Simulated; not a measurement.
# BaSb2O5S, r2SCAN: a self-consistent calculation at fixed positions

Program: an electronic-structure code (development build), plane waves with its own PAW datasets. The cell is a crystal's, with a point defect. It was generated, and needn't be a real material.

## Input

Lengths are in Å, energies in eV and positions fractional. Keys for the starting density, mixing and convergence are left out.

```yaml
crystal:
  lattice:
    - [2.626869, 4.766103, -0.117694]
    - [-2.715243, 4.817126, -0.074882]
    - [-0.046498, -0.120756, 5.893907]
  atoms:
    - { symbol: Ba, position: [0.976719, 0.021664, 0.016187] }
    - { symbol: Sb, position: [0.355813, 0.345867, 0.523069] }
    - { symbol: Sb, position: [0.67175, 0.640265, 0.507193] }
    - { symbol: O, position: [0.399596, 0.609263, 0.297726] }
    - { symbol: O, position: [0.009111, 0.376658, 0.304653] }
    - { symbol: S, position: [0.568335, 0.035364, 0.32189] }
    - { symbol: O, position: [0.955511, 0.631963, 0.654087] }
    - { symbol: O, position: [0.641691, 0.359189, 0.652502] }
    - { symbol: O, position: [0.414224, 0.974065, 0.65436] }
kpoints:
  mp_grid: { grid: [4, 4, 3], shift: [0.5, 0.0, 0.0] }
magnetization:
  spin_polarized: false
scf:
  occupations: { method: methfessel_paxton, width: 0.0324 }
  lower_state_search: "off"
hamiltonian:
  pseudopotentials: { kind: paw }
  xc: r2scan
basis:
  ecutwfc: 500
```

## Result

- Free energy: -22705.3573 eV per cell, -2522.8175 eV per atom (its zero depends on the PAW datasets)
- Energy extrapolated to zero smearing: -22705.3573 eV per cell
- Valence electrons: 76
- k-points at the start of the run: 24
- Spin: not polarised

Electrons near each atom are the smooth valence density's integral over a sphere (radii in Å: Ba 1.40, Sb 1.40, O 0.95, S 1.32). The spheres may overlap, only waves up to 11 Å⁻¹ are summed, and the values aren't ionic charges.

| Atom | Electrons |
|---|---|
| Ba 1 | 7.34 |
| Sb 2 | 14.55 |
| Sb 3 | 14.91 |
| O 4 | 5.77 |
| O 5 | 5.73 |
| S 6 | 6.35 |
| O 7 | 5.94 |
| O 8 | 6.03 |
| O 9 | 5.87 |

Long-wave Fourier components of the smooth valence density, as its integral over the cell times exp(-iG·r), in electrons:

| h k l | d, Å | Re | Im |
|---|---|---|---|
| 0 0 1 | 5.890 | -33.1 | 0.16 |
| 1 1 0 | 4.788 | -7.30 | -1.57 |
| 0 1 0 | 4.703 | -13.1 | -2.09 |
| 1 0 0 | 4.627 | -12.1 | 3.19 |
| 1 1 -1 | 3.792 | 16.3 | 2.78 |
| 1 0 -1 | 3.700 | 21.2 | 0.02 |
| 0 1 -1 | 3.685 | 19.2 | -1.11 |
| 0 1 1 | 3.665 | 17.4 | 1.30 |
| 1 1 1 | 3.643 | 12.3 | -1.91 |
| 1 0 1 | 3.580 | 14.3 | -3.23 |
| 0 0 2 | 2.945 | 6.49 | -8.85 |
| 1 2 0 | 2.764 | 9.47 | -2.17 |
| 2 1 0 | 2.717 | 6.95 | -0.03 |
| 1 -1 0 | 2.670 | 7.67 | -3.22 |

This state isn't known to be the ground state.
